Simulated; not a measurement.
# Zn2, PBE: a self-consistent calculation at fixed positions

Program: an electronic-structure code (development build), plane waves with its own PAW datasets. The system is an isolated atom, molecule or cluster in a periodic box.

## Input

Lengths are in Å, energies in eV and positions fractional. Keys for the starting density, mixing and convergence are left out.

```yaml
crystal:
  lattice:
    - [7.019549, 0.0, 0.0]
    - [0.0, 9.369799, 0.0]
    - [0.0, 0.0, 12.830424]
  atoms:
    - { symbol: Zn, position: [0.59422, 0.948461, 0.083765] }
    - { symbol: Zn, position: [0.572802, 0.883455, 0.830138] }
kpoints:
  mp_grid: { grid: [1, 1, 1], shift: [0.0, 0.0, 0.0] }
magnetization:
  spin_polarized: false
scf:
  occupations: { method: fermi_dirac }
  lower_state_search: "off"
hamiltonian:
  pseudopotentials: { kind: paw }
  xc: pbe
basis:
  ecutwfc: 420
```

## Result

- Free energy: -6635.9622 eV per cell, -3317.9811 eV per atom (its zero depends on the PAW datasets)
- Energy extrapolated to zero smearing: -6635.9622 eV per cell
- Valence electrons: 24
- k-points at the start of the run: 1
- Spin: not polarised

Electrons near each atom are the smooth valence density's integral over a sphere (radii in Å: Zn 1.40). The spheres may overlap, only waves up to 11 Å⁻¹ are summed, and the values aren't ionic charges.

| Atom | Electrons |
|---|---|
| Zn 1 | 10.83 |
| Zn 2 | 10.83 |

Long-wave Fourier components of the smooth valence density, as its integral over the cell times exp(-iG·r), in electrons:

| h k l | d, Å | Re | Im |
|---|---|---|---|
| 0 0 1 | 12.830 | 15.7 | 4.37 |
| 0 1 0 | 9.370 | 19.4 | 11.3 |
| 0 1 1 | 7.567 | 8.41 | 8.64 |
| 0 1 -1 | 7.567 | 17.9 | 4.73 |
| 1 0 0 | 7.019 | -19.1 | 11.1 |
| 0 0 2 | 6.415 | -0.44 | -0.26 |
| 1 0 1 | 6.158 | -13.6 | 3.53 |
| 1 0 -1 | 6.158 | -11.3 | 11.5 |
| 1 1 0 | 5.618 | -20.5 | -0.07 |
| 1 -1 0 | 5.618 | -10.4 | 18.3 |
| 0 1 2 | 5.293 | -2.27 | -4.14 |
| 0 1 -2 | 5.293 | 3.78 | -0.05 |
| 1 1 1 | 5.146 | -9.64 | -2.71 |
| 1 1 -1 | 5.146 | -17.4 | 4.75 |

This state isn't known to be the ground state.
